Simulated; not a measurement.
# CdIn2Te4, a composed functional: a self-consistent calculation at fixed positions

Program: an electronic-structure code (development build), plane waves with its own PAW datasets. The cell is a slab in vacuum. It was generated, and needn't be a real material.

## Input

Lengths are in Å, energies in eV and positions fractional. Keys for the starting density, mixing and convergence are left out.

```yaml
crystal:
  lattice:
    - [6.202072, 0.0, 0.0]
    - [3.273032, -6.710649, 0.0]
    - [0.0, 0.0, 17.120714]
  atoms:
    - { symbol: Cd, position: [0.959816, 0.07625, 0.079947] }
    - { symbol: In, position: [0.330974, 0.316608, 0.241453] }
    - { symbol: In, position: [0.65202, 0.698671, 0.166066] }
    - { symbol: Te, position: [0.236774, 0.983121, 0.212997] }
    - { symbol: Te, position: [0.536736, 0.400475, 0.111781] }
    - { symbol: Te, position: [0.843044, 0.794971, 0.034783] }
    - { symbol: Te, position: [0.949668, 0.605596, 0.285718] }
kpoints:
  mp_grid: { grid: [3, 3, 1], shift: [0.5, 0.0, 0.0] }
magnetization:
  spin_polarized: false
scf:
  occupations: { method: cold, width: 0.1385 }
  lower_state_search: "off"
hamiltonian:
  pseudopotentials: { kind: paw }
  xc: { exchange: b88, correlation: pbe }
basis:
  ecutwfc: 420
```

## Result

- Free energy: -47512.8849 eV per cell, -6787.5550 eV per atom (its zero depends on the PAW datasets)
- Energy extrapolated to zero smearing: -47512.8849 eV per cell
- Valence electrons: 110
- k-points at the start of the run: 5
- Spin: not polarised

Electrons near each atom are the smooth valence density's integral over a sphere (radii in Å: Cd 1.40, In 1.40, Te 1.40). The spheres may overlap, only waves up to 11 Å⁻¹ are summed, and the values aren't ionic charges.

| Atom | Electrons |
|---|---|
| Cd 1 | 18.77 |
| In 2 | 11.50 |
| In 3 | 11.59 |
| Te 4 | 14.18 |
| Te 5 | 14.15 |
| Te 6 | 14.15 |
| Te 7 | 14.25 |

Long-wave Fourier components of the smooth valence density, as its integral over the cell times exp(-iG·r), in electrons:

| h k l | d, Å | Re | Im |
|---|---|---|---|
| 0 0 1 | 17.121 | 51.8 | -77.2 |
| 0 0 2 | 8.560 | -18.3 | -48.6 |
| 0 1 0 | 6.711 | 3.28 | 7.84 |
| 0 1 1 | 6.248 | 15.3 | 6.47 |
| 0 1 -1 | 6.248 | 10.2 | -0.69 |
| 0 0 3 | 5.707 | -7.90 | -5.97 |
| 1 1 0 | 5.684 | -2.36 | 2.92 |
| 1 0 0 | 5.574 | 13.9 | 8.93 |
| 1 1 1 | 5.395 | 11.8 | 10.1 |
| 1 1 -1 | 5.395 | 19.1 | -4.56 |
| 1 0 1 | 5.301 | 1.86 | 12.3 |
| 1 0 -1 | 5.301 | 10.0 | 21.2 |
| 0 1 2 | 5.281 | 9.09 | -8.93 |
| 0 1 -2 | 5.281 | 17.6 | 13.1 |

This state isn't known to be the ground state.
